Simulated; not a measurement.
# F6KVCs2, PBEsol: a self-consistent calculation at fixed positions

Program: an electronic-structure code (development build), plane waves with its own PAW datasets. The cell matches entry 1534152 of the Crystallography Open Database, at 1.008 times its volume per atom.

## Input

Lengths are in Å, energies in eV and positions fractional. Keys for the starting density, mixing and convergence are left out.

```yaml
crystal:
  lattice:
    - [0.0, 4.535109, 4.535109]
    - [4.535109, 0.0, 4.535109]
    - [4.535109, 4.535109, 0.0]
  atoms:
    - { symbol: F, position: [0.785, 0.215, 0.215] }
    - { symbol: F, position: [0.215, 0.785, 0.215] }
    - { symbol: F, position: [0.215, 0.785, 0.785] }
    - { symbol: F, position: [0.785, 0.215, 0.785] }
    - { symbol: F, position: [0.215, 0.215, 0.785] }
    - { symbol: F, position: [0.785, 0.785, 0.215] }
    - { symbol: K, position: [0.5, 0.5, 0.5] }
    - { symbol: V, position: [0.0, 0.0, 0.0] }
    - { symbol: Cs, position: [0.25, 0.25, 0.25] }
    - { symbol: Cs, position: [0.75, 0.75, 0.75] }
kpoints:
  mp_grid: { grid: [4, 4, 4], shift: [0.0, 0.0, 0.0] }
magnetization:
  spin_polarized: false
scf:
  occupations: { method: fermi_dirac, width: 0.0531 }
  lower_state_search: "off"
hamiltonian:
  pseudopotentials: { kind: paw }
  xc: pbesol
basis:
  ecutwfc: 420
```

## Result

- Free energy: -20386.9277 eV per cell, -2038.6928 eV per atom (its zero depends on the PAW datasets)
- Energy extrapolated to zero smearing: -20386.8306 eV per cell
- Valence electrons: 82
- k-points at the start of the run: 8
- Spin: not polarised

Electrons near each atom are the smooth valence density's integral over a sphere (radii in Å: F 0.96, K 1.40, V 1.40, Cs 1.40). The spheres may overlap, only waves up to 11 Å⁻¹ are summed, and the values aren't ionic charges.

| Atom | Electrons |
|---|---|
| F 1 | 6.70 |
| F 2 | 6.70 |
| F 3 | 6.70 |
| F 4 | 6.70 |
| F 5 | 6.70 |
| F 6 | 6.70 |
| K 7 | 7.89 |
| V 8 | 12.95 |
| Cs 9 | 6.69 |
| Cs 10 | 6.69 |

Long-wave Fourier components of the smooth valence density, as its integral over the cell times exp(-iG·r), in electrons:

| h k l | d, Å | Re | Im |
|---|---|---|---|
| 0 0 1 | 5.237 | 12.2 | 0.00 |
| 0 1 0 | 5.237 | 12.2 | 0.00 |
| 1 0 0 | 5.237 | 12.2 | 0.00 |
| 1 1 1 | 5.237 | 12.2 | 0.00 |
| 0 1 1 | 4.535 | 20.2 | 0.00 |
| 1 0 1 | 4.535 | 20.2 | 0.00 |
| 1 1 0 | 4.535 | 20.2 | 0.00 |
| 0 1 -1 | 3.207 | 11.5 | 0.00 |
| 1 0 -1 | 3.207 | 11.5 | 0.00 |
| 1 1 2 | 3.207 | 11.5 | 0.00 |
| 1 2 1 | 3.207 | 11.5 | 0.00 |
| 1 -1 0 | 3.207 | 11.5 | 0.00 |
| 2 1 1 | 3.207 | 11.5 | 0.00 |
| 0 1 2 | 2.735 | 1.20 | 0.00 |

This state isn't known to be the ground state.
